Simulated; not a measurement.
# O4Ir2, a composed functional: a self-consistent calculation at fixed positions

Program: an electronic-structure code (development build), plane waves with its own PAW datasets. The cell is a known structure type with other elements put in, at an estimated volume. It was generated, and needn't be a real material.

## Input

Lengths are in Å, energies in eV and positions fractional. Keys for the starting density, mixing and convergence are left out.

```yaml
crystal:
  lattice:
    - [4.589791, 0.0, 0.0]
    - [0.0, 4.589791, 0.0]
    - [0.0, 0.0, 3.159379]
  atoms:
    - { symbol: O, position: [0.307, 0.307, 0.0] }
    - { symbol: O, position: [0.193, 0.807, 0.5] }
    - { symbol: O, position: [0.693, 0.693, 0.0] }
    - { symbol: O, position: [0.807, 0.193, 0.5] }
    - { symbol: Ir, position: [0.0, 0.0, 0.0], spin: 1.0 }
    - { symbol: Ir, position: [0.5, 0.5, 0.5], spin: 1.0 }
kpoints:
  mp_grid: { grid: [4, 4, 6], shift: [0, 0, 0] }
magnetization:
  spin_polarized: true
scf:
  occupations: { method: fermi_dirac }
hamiltonian:
  pseudopotentials: { kind: paw }
  xc: { preset: r2scan0, exx: 0.171 }
basis:
  ecutwfc: 500
```

## Result

- Free energy: -26160.0761 eV per cell, -4360.0127 eV per atom (its zero depends on the PAW datasets)
- Energy extrapolated to zero smearing: -26160.0689 eV per cell
- Valence electrons: 58
- k-points at the start of the run: 24
- Spin: collinear
- Total spin moment of the cell: about 2.0 μB

Electrons near each atom are the smooth valence density's integral over a sphere (radii in Å: O 0.95, Ir 1.40). The spheres may overlap, only waves up to 11 Å⁻¹ are summed, and the values aren't ionic charges. The spin moments are the program's own, from other spheres that don't overlap.

| Atom | Electrons | Spin moment, μB |
|---|---|---|
| O 1 | 5.77 | 0.19 |
| O 2 | 5.77 | 0.19 |
| O 3 | 5.77 | 0.19 |
| O 4 | 5.77 | 0.19 |
| Ir 5 | 16.35 | 0.45 |
| Ir 6 | 16.35 | 0.45 |

Long-wave Fourier components of the smooth valence density, as its integral over the cell times exp(-iG·r), in electrons:

| h k l | d, Å | Re | Im |
|---|---|---|---|
| 1 1 0 | 3.245 | 23.1 | 0.00 |
| 1 -1 0 | 3.245 | 23.1 | 0.00 |
| 0 1 1 | 2.602 | 11.2 | 0.00 |
| 0 1 -1 | 2.602 | 11.2 | 0.00 |
| 1 0 1 | 2.602 | 11.2 | 0.00 |
| 1 0 -1 | 2.602 | 11.2 | 0.00 |
| 0 2 0 | 2.295 | 3.69 | 0.00 |
| 2 0 0 | 2.295 | 3.69 | 0.00 |
| 1 1 1 | 2.264 | -12.2 | 0.00 |
| 1 1 -1 | 2.264 | -12.2 | 0.00 |
| 1 -1 1 | 2.264 | 12.2 | 0.00 |
| 1 -1 -1 | 2.264 | 12.2 | 0.00 |
| 1 2 0 | 2.053 | 7.69 | 0.00 |
| 1 -2 0 | 2.053 | -7.69 | 0.00 |

This state isn't known to be the ground state.
